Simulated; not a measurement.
# Li2SnAu, PBE: a self-consistent calculation at fixed positions

Program: an electronic-structure code (development build), plane waves with its own PAW datasets. The cell is a known structure type with other elements put in, then strained and with its atoms displaced. It was generated, and needn't be a real material.

## Input

Lengths are in Å, energies in eV and positions fractional. Keys for the starting density, mixing and convergence are left out.

```yaml
crystal:
  lattice:
    - [-0.002565, 3.236329, 3.261057]
    - [3.228452, 0.019648, 3.238844]
    - [3.219731, 3.205395, 0.028369]
  atoms:
    - { symbol: Li, position: [0.241317, 0.240717, 0.321631] }
    - { symbol: Li, position: [0.57589, 0.447965, 0.50027] }
    - { symbol: Sn, position: [0.972084, 0.008938, 0.953129] }
    - { symbol: Au, position: [0.883272, 0.660954, 0.724919] }
kpoints:
  mp_grid: { grid: [5, 5, 5], shift: [0.5, 0.0, 0.5] }
magnetization:
  spin_polarized: false
scf:
  occupations: { method: fermi_dirac }
hamiltonian:
  pseudopotentials: { kind: paw }
  xc: pbe
basis:
  ecutwfc: 420
```

## Result

- Free energy: -19583.9710 eV per cell, -4895.9928 eV per atom (its zero depends on the PAW datasets)
- Energy extrapolated to zero smearing: -19583.9537 eV per cell
- Valence electrons: 39
- k-points at the start of the run: 63
- Spin: not polarised

Electrons near each atom are the smooth valence density's integral over a sphere (radii in Å: Li 1.40, Sn 1.40, Au 1.40). The spheres may overlap, only waves up to 11 Å⁻¹ are summed, and the values aren't ionic charges.

| Atom | Electrons |
|---|---|
| Li 1 | 2.97 |
| Li 2 | 2.84 |
| Sn 3 | 12.52 |
| Au 4 | 18.03 |

Long-wave Fourier components of the smooth valence density, as the integral over the cell of the density times exp(-iG·r), in electrons:

| h k l | d, Å | Re | Im |
|---|---|---|---|
| 1 0 0 | 3.744 | 18.0 | 9.77 |
| 1 1 1 | 3.740 | 5.80 | -7.53 |
| 0 1 0 | 3.710 | 0.40 | 8.35 |
| 0 0 1 | 3.696 | 3.97 | 14.4 |
| 1 1 0 | 3.236 | -3.38 | 3.92 |
| 0 1 1 | 3.225 | -0.89 | -4.76 |
| 1 0 1 | 3.211 | -1.99 | 11.6 |
| 2 1 1 | 2.297 | 12.9 | -4.97 |
| 1 2 1 | 2.287 | 16.6 | 5.63 |
| 1 0 -1 | 2.282 | 13.5 | -7.87 |
| 1 -1 0 | 2.280 | 10.1 | -8.13 |
| 1 1 2 | 2.272 | 15.7 | 2.90 |
| 0 1 -1 | 2.261 | 16.3 | 2.53 |
| 2 2 1 | 1.958 | 5.23 | 7.78 |

This state isn't known to be the ground state.
